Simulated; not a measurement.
# Pb2Ni3S2, r2SCAN: a self-consistent calculation at fixed positions

Program: an electronic-structure code (development build), plane waves with its own PAW datasets. The cell is strained, with displaced atoms. It was generated, and needn't be a real material.

## Input

Lengths are in Å, energies in eV and positions fractional. Keys for the starting density, mixing and convergence are left out.

```yaml
crystal:
  lattice:
    - [2.690489, -1.448768, -4.659593]
    - [0.044563, 3.098854, -4.703477]
    - [2.778723, 1.551167, 4.677421]
  atoms:
    - { symbol: Pb, position: [0.0094, 0.988627, 0.004487] }
    - { symbol: Pb, position: [0.48525, 0.507273, 0.491434] }
    - { symbol: Ni, position: [0.489496, 0.002595, 0.488368] }
    - { symbol: Ni, position: [0.997094, 0.491128, 0.49149] }
    - { symbol: Ni, position: [0.999435, 0.015706, 0.525552] }
    - { symbol: S, position: [0.274954, 0.294337, 0.862588] }
    - { symbol: S, position: [0.714237, 0.733006, 0.178643] }
kpoints:
  mp_grid: { grid: [4, 4, 4], shift: [0.5, 0.0, 0.0] }
magnetization:
  spin_polarized: false
scf:
  occupations: { method: fermi_dirac }
  lower_state_search: "off"
hamiltonian:
  pseudopotentials: { kind: paw }
  xc: r2scan
basis:
  ecutwfc: 500
```

## Result

- Free energy: -43191.4778 eV per cell, -6170.2111 eV per atom (its zero depends on the PAW datasets)
- Energy extrapolated to zero smearing: -43191.4230 eV per cell
- Valence electrons: 94
- k-points at the start of the run: 32
- Spin: not polarised

Electrons near each atom are the smooth valence density's integral over a sphere (radii in Å: Pb 1.40, Ni 1.38, S 1.32). The spheres may overlap, only waves up to 11 Å⁻¹ are summed, and the values aren't ionic charges.

| Atom | Electrons |
|---|---|
| Pb 1 | 12.05 |
| Pb 2 | 12.08 |
| Ni 3 | 18.07 |
| Ni 4 | 17.97 |
| Ni 5 | 17.92 |
| S 6 | 5.47 |
| S 7 | 5.64 |

Long-wave Fourier components of the smooth valence density, as its integral over the cell times exp(-iG·r), in electrons:

| h k l | d, Å | Re | Im |
|---|---|---|---|
| 1 1 -1 | 4.680 | 14.3 | -0.73 |
| 0 0 1 | 4.521 | -42.5 | -0.91 |
| 0 1 0 | 4.387 | 14.0 | -1.36 |
| 1 0 0 | 4.373 | 14.2 | -2.26 |
| 1 1 0 | 3.954 | -3.23 | -2.42 |
| 0 1 -1 | 3.884 | -3.24 | 0.15 |
| 1 0 -1 | 3.819 | -2.97 | -3.04 |
| 1 1 -2 | 2.826 | 3.72 | 5.51 |
| 1 2 -1 | 2.810 | 5.27 | -0.72 |
| 2 1 -1 | 2.777 | 5.06 | 0.01 |
| 1 0 1 | 2.733 | 3.54 | 3.03 |
| 0 1 1 | 2.717 | 3.79 | 3.64 |
| 1 -1 0 | 2.630 | 3.94 | 1.25 |
| 2 2 -1 | 2.423 | -36.8 | -1.02 |

This state isn't known to be the ground state.
